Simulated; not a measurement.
# Na4O8Co2Ge2, a composed functional: a self-consistent calculation at fixed positions

Program: an electronic-structure code (development build), plane waves with its own PAW datasets. The cell is a slab in vacuum. It was generated, and needn't be a real material.

## Input

Lengths are in Å, energies in eV and positions fractional. Keys for the starting density, mixing and convergence are left out.

```yaml
crystal:
  lattice:
    - [5.408343, 0.0, 0.0]
    - [0.031137, -6.939658, 0.0]
    - [0.0, 0.0, 16.364729]
  atoms:
    - { symbol: Na, position: [0.328889, 0.250711, 0.099281] }
    - { symbol: Na, position: [0.691326, 0.739365, 0.257063] }
    - { symbol: O, position: [0.39078, 0.218088, 0.240573] }
    - { symbol: O, position: [0.617841, 0.728936, 0.078775] }
    - { symbol: O, position: [0.155331, 0.543209, 0.080948] }
    - { symbol: O, position: [0.852448, 0.033831, 0.236266] }
    - { symbol: O, position: [0.206819, 0.947641, 0.061421] }
    - { symbol: O, position: [0.806826, 0.440965, 0.219927] }
    - { symbol: Na, position: [0.192545, 0.482838, 0.258701] }
    - { symbol: Na, position: [0.829214, 0.98843, 0.101363] }
    - { symbol: Co, position: [0.21027, 0.001574, 0.260968] }
    - { symbol: Co, position: [0.811853, 0.494529, 0.106562] }
    - { symbol: O, position: [0.294932, 0.768797, 0.210358] }
    - { symbol: O, position: [0.714473, 0.265466, 0.050712] }
    - { symbol: Ge, position: [0.687552, 0.246496, 0.264565] }
    - { symbol: Ge, position: [0.325584, 0.7409, 0.105126] }
kpoints:
  mp_grid: { grid: [4, 3, 1], shift: [0.5, 0.5, 0.0] }
magnetization:
  spin_polarized: false
scf:
  occupations: { method: fermi_dirac }
  lower_state_search: "off"
hamiltonian:
  pseudopotentials: { kind: paw }
  xc: { exchange: pbe, correlation: lda }
basis:
  ecutwfc: 420
```

## Result

- Free energy: -29563.7547 eV per cell, -1847.7347 eV per atom (its zero depends on the PAW datasets)
- Energy extrapolated to zero smearing: -29563.4824 eV per cell
- Valence electrons: 146
- k-points at the start of the run: 6
- Spin: not polarised

Electrons near each atom are the smooth valence density's integral over a sphere (radii in Å: Na 1.40, O 0.95, Co 1.39, Ge 1.40). The spheres may overlap, only waves up to 11 Å⁻¹ are summed, and the values aren't ionic charges.

| Atom | Electrons |
|---|---|
| Na 1 | 8.48 |
| Na 2 | 8.43 |
| O 3 | 5.89 |
| O 4 | 5.82 |
| O 5 | 5.78 |
| O 6 | 5.74 |
| O 7 | 5.72 |
| O 8 | 5.86 |
| Na 9 | 8.55 |
| Na 10 | 8.64 |
| Co 11 | 16.96 |
| Co 12 | 16.97 |
| O 13 | 5.82 |
| O 14 | 5.47 |
| Ge 15 | 14.98 |
| Ge 16 | 15.77 |

Long-wave Fourier components of the smooth valence density, as its integral over the cell times exp(-iG·r), in electrons:

| h k l | d, Å | Re | Im |
|---|---|---|---|
| 0 0 1 | 16.365 | 60.3 | -110 |
| 0 0 2 | 8.182 | -40.2 | -62.1 |
| 0 1 0 | 6.940 | 0.01 | -1.06 |
| 0 1 1 | 6.389 | -11.6 | 4.35 |
| 0 1 -1 | 6.389 | -4.55 | 10.4 |
| 0 0 3 | 5.455 | -10.4 | 1.35 |
| 1 0 0 | 5.408 | -1.86 | -0.34 |
| 0 1 2 | 5.293 | 0.49 | 21.0 |
| 0 1 -2 | 5.293 | -21.0 | -1.74 |
| 1 0 1 | 5.135 | -1.64 | 3.13 |
| 1 0 -1 | 5.135 | 1.06 | 0.34 |
| 1 0 2 | 4.512 | 2.48 | 2.87 |
| 1 0 -2 | 4.512 | -1.09 | 3.38 |
| 0 1 3 | 4.289 | 22.9 | 8.91 |

This state isn't known to be the ground state.
